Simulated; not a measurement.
# Pt4In2O4, a composed functional: a self-consistent calculation at fixed positions

Program: an electronic-structure code (development build), plane waves with its own PAW datasets. The cell is a known structure type with other elements put in, at an estimated volume. It was generated, and needn't be a real material.

## Input

Lengths are in Å, energies in eV and positions fractional. Keys for the starting density, mixing and convergence are left out.

```yaml
crystal:
  lattice:
    - [4.325136, 2.523136, 0.0]
    - [4.325136, -2.523136, 0.0]
    - [1.593712, 0.0, -6.810884]
  atoms:
    - { symbol: Pt, position: [0.27382, 0.99836, 0.99744] }
    - { symbol: Pt, position: [0.00164, 0.72618, 0.50256] }
    - { symbol: Pt, position: [0.72618, 0.00164, 0.00256] }
    - { symbol: Pt, position: [0.99836, 0.27382, 0.49744] }
    - { symbol: In, position: [0.1312, 0.8688, 0.75] }
    - { symbol: In, position: [0.8688, 0.1312, 0.25] }
    - { symbol: O, position: [0.49302, 0.21062, 0.64778] }
    - { symbol: O, position: [0.78938, 0.50698, 0.85222] }
    - { symbol: O, position: [0.50698, 0.78938, 0.35222] }
    - { symbol: O, position: [0.21062, 0.49302, 0.14778] }
kpoints:
  mp_grid: { grid: [4, 4, 3], shift: [0.0, 0.0, 0.5] }
magnetization:
  spin_polarized: false
scf:
  occupations: { method: fermi_dirac }
  lower_state_search: "off"
hamiltonian:
  pseudopotentials: { kind: paw }
  xc:
    exchange: { pbe: { weight: 1.0, kappa: 1.205, mu: 0.2369 } }
    correlation: lda
basis:
  ecutwfc: 420
```

## Result

- Free energy: -64244.7456 eV per cell, -6424.4746 eV per atom (its zero depends on the PAW datasets)
- Energy extrapolated to zero smearing: -64244.5758 eV per cell
- Valence electrons: 122
- k-points at the start of the run: 17
- Spin: not polarised

Electrons near each atom are the smooth valence density's integral over a sphere (radii in Å: Pt 1.40, In 1.40, O 0.95). The spheres may overlap, only waves up to 11 Å⁻¹ are summed, and the values aren't ionic charges.

| Atom | Electrons |
|---|---|
| Pt 1 | 17.37 |
| Pt 2 | 17.37 |
| Pt 3 | 17.37 |
| Pt 4 | 17.37 |
| In 5 | 12.35 |
| In 6 | 12.35 |
| O 7 | 5.37 |
| O 8 | 5.37 |
| O 9 | 5.37 |
| O 10 | 5.37 |

Long-wave Fourier components of the smooth valence density, as its integral over the cell times exp(-iG·r), in electrons:

| h k l | d, Å | Re | Im |
|---|---|---|---|
| 0 1 0 | 4.329 | 29.0 | 0.00 |
| 1 0 0 | 4.329 | 29.0 | 0.00 |
| 1 1 0 | 4.211 | 5.59 | 0.00 |
| 0 1 1 | 3.864 | 16.3 | 0.00 |
| 1 0 1 | 3.864 | -16.3 | 0.00 |
| 0 1 -1 | 3.474 | 26.5 | 0.00 |
| 1 0 -1 | 3.474 | -26.5 | 0.00 |
| 0 0 2 | 3.405 | 26.2 | 0.00 |
| 1 1 2 | 3.004 | -1.77 | 0.00 |
| 0 1 2 | 2.843 | 2.02 | 0.00 |
| 1 0 2 | 2.843 | 2.02 | 0.00 |
| 0 1 -2 | 2.536 | 15.5 | 0.00 |
| 1 0 -2 | 2.536 | 15.5 | 0.00 |
| 1 -1 0 | 2.523 | -9.66 | 0.00 |

This state isn't known to be the ground state.
